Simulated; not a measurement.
# B2Ru3Lu, PBE: a self-consistent calculation at fixed positions

Program: an electronic-structure code (development build), plane waves with its own PAW datasets. The cell is a known structure type with other elements put in, then strained and with its atoms displaced. It was generated, and needn't be a real material.

## Input

Lengths are in Å, energies in eV and positions fractional. Keys for the starting density, mixing and convergence are left out.

```yaml
crystal:
  lattice:
    - [5.524681, -0.043383, -0.085532]
    - [-2.799912, 4.758478, 0.03821]
    - [-0.046304, -0.002848, 2.831752]
  atoms:
    - { symbol: B, position: [0.377697, 0.686133, 0.991323] }
    - { symbol: B, position: [0.648479, 0.304566, 0.013286] }
    - { symbol: Ru, position: [0.481133, 0.013802, 0.539326] }
    - { symbol: Ru, position: [0.468261, 0.483459, 0.495898] }
    - { symbol: Ru, position: [0.000451, 0.506075, 0.493843] }
    - { symbol: Lu, position: [0.026871, 0.008461, 0.999988] }
kpoints:
  mp_grid: { grid: [4, 4, 6], shift: [0.5, 0.0, 0.0] }
magnetization:
  spin_polarized: false
scf:
  occupations: { method: fermi_dirac }
  lower_state_search: "off"
hamiltonian:
  pseudopotentials: { kind: paw }
  xc: pbe
basis:
  ecutwfc: 420
```

## Result

- Free energy: -32681.8879 eV per cell, -5446.9813 eV per atom (its zero depends on the PAW datasets)
- Energy extrapolated to zero smearing: -32681.8297 eV per cell
- Valence electrons: 79
- k-points at the start of the run: 48
- Spin: not polarised

Electrons near each atom are the smooth valence density's integral over a sphere (radii in Å: B 1.15, Ru 1.40, Lu 1.40). The spheres may overlap, only waves up to 11 Å⁻¹ are summed, and the values aren't ionic charges.

| Atom | Electrons |
|---|---|
| B 1 | 3.44 |
| B 2 | 3.53 |
| Ru 3 | 15.97 |
| Ru 4 | 15.79 |
| Ru 5 | 15.50 |
| Lu 6 | 23.11 |

Long-wave Fourier components of the smooth valence density, as its integral over the cell times exp(-iG·r), in electrons:

| h k l | d, Å | Re | Im |
|---|---|---|---|
| 1 -1 0 | 4.804 | 6.16 | -4.10 |
| 1 0 0 | 4.738 | 5.26 | -7.45 |
| 0 1 0 | 4.736 | 6.49 | -3.15 |
| 0 0 1 | 2.831 | -7.95 | 1.63 |
| 2 -1 0 | 2.761 | 8.88 | -5.19 |
| 1 -2 0 | 2.760 | 9.98 | -3.29 |
| 1 1 0 | 2.723 | 8.69 | -0.99 |
| 1 -1 -1 | 2.468 | 21.3 | 1.21 |
| 1 0 -1 | 2.461 | 20.7 | 2.09 |
| 0 1 -1 | 2.432 | 22.1 | -2.06 |
| 0 1 1 | 2.427 | 22.1 | 2.74 |
| 1 -1 1 | 2.411 | 21.4 | -2.28 |
| 2 -2 0 | 2.402 | 35.2 | 1.90 |
| 1 0 1 | 2.400 | 20.8 | -1.91 |

This state isn't known to be the ground state.
